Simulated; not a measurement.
# Li4H4Rh, revPBE with spin-orbit coupling: a self-consistent calculation at fixed positions

Program: an electronic-structure code (development build), plane waves with its own PAW datasets. The cell is strained, with displaced atoms. It was generated, and needn't be a real material.

## Input

Lengths are in Å, energies in eV and positions fractional. Keys for the starting density, mixing and convergence are left out.

```yaml
crystal:
  lattice:
    - [0.026104, 0.000878, 4.158155]
    - [3.234205, -3.22116, 2.098514]
    - [3.221539, 3.234599, -2.058288]
  atoms:
    - { symbol: Li, position: [0.191189, 0.160985, 0.585792] }
    - { symbol: Li, position: [0.367902, 0.381902, 0.200258] }
    - { symbol: Li, position: [0.751783, 0.824057, 0.3888] }
    - { symbol: Li, position: [0.622529, 0.570104, 0.816852] }
    - { symbol: H, position: [0.285522, 0.748719, 0.348186] }
    - { symbol: H, position: [0.099258, 0.597882, 0.754741] }
    - { symbol: H, position: [0.696025, 0.206353, 0.617791] }
    - { symbol: H, position: [0.90721, 0.379653, 0.234246] }
    - { symbol: Rh, position: [0.936307, 0.978416, 0.961351] }
kpoints:
  mp_grid: { grid: [5, 4, 4], shift: [0.5, 0.0, 0.5] }
magnetization:
  noncollinear: true
  spin_orbit: true
scf:
  occupations: { method: fermi_dirac }
hamiltonian:
  pseudopotentials: { kind: paw_fr }
  xc: revpbe
basis:
  ecutwfc: 420
```

## Result

- Free energy: -7297.0732 eV per cell, -810.7859 eV per atom (its zero depends on the PAW datasets)
- Energy extrapolated to zero smearing: -7297.0400 eV per cell
- Valence electrons: 33
- k-points at the start of the run: 40
- Spin: spinor wavefunctions, with every site's spin moment under 0.01 μB

Electrons near each atom are the smooth valence density's integral over a sphere (radii in Å: Li 1.40, H 0.66, Rh 1.40). The spheres may overlap, only waves up to 11 Å⁻¹ are summed, and the values aren't ionic charges.

| Atom | Electrons |
|---|---|
| Li 1 | 2.82 |
| Li 2 | 2.81 |
| Li 3 | 2.82 |
| Li 4 | 2.82 |
| H 5 | 0.63 |
| H 6 | 0.62 |
| H 7 | 0.66 |
| H 8 | 0.62 |
| Rh 9 | 16.08 |

Long-wave Fourier components of the smooth valence density, as its integral over the cell times exp(-iG·r), in electrons:

| h k l | d, Å | Re | Im |
|---|---|---|---|
| 0 0 1 | 4.575 | 10.4 | 2.84 |
| 0 1 0 | 4.556 | 11.1 | 1.37 |
| 1 1 0 | 3.516 | 8.98 | 5.84 |
| 1 0 0 | 3.496 | 9.84 | 4.68 |
| 1 1 -1 | 3.495 | 10.1 | 2.79 |
| 1 0 -1 | 3.476 | 11.2 | 1.72 |
| 0 1 -1 | 3.228 | 8.31 | -1.00 |
| 0 1 1 | 3.228 | 7.78 | 4.13 |
| 1 1 1 | 2.387 | 10.2 | 6.91 |
| 1 2 0 | 2.381 | 4.95 | 5.00 |
| 1 0 1 | 2.381 | 5.07 | 5.36 |
| 1 2 -1 | 2.375 | 11.6 | 4.97 |
| 1 1 -2 | 2.368 | 6.90 | -0.25 |
| 1 -1 0 | 2.363 | 12.1 | 2.41 |

This state isn't known to be the ground state.
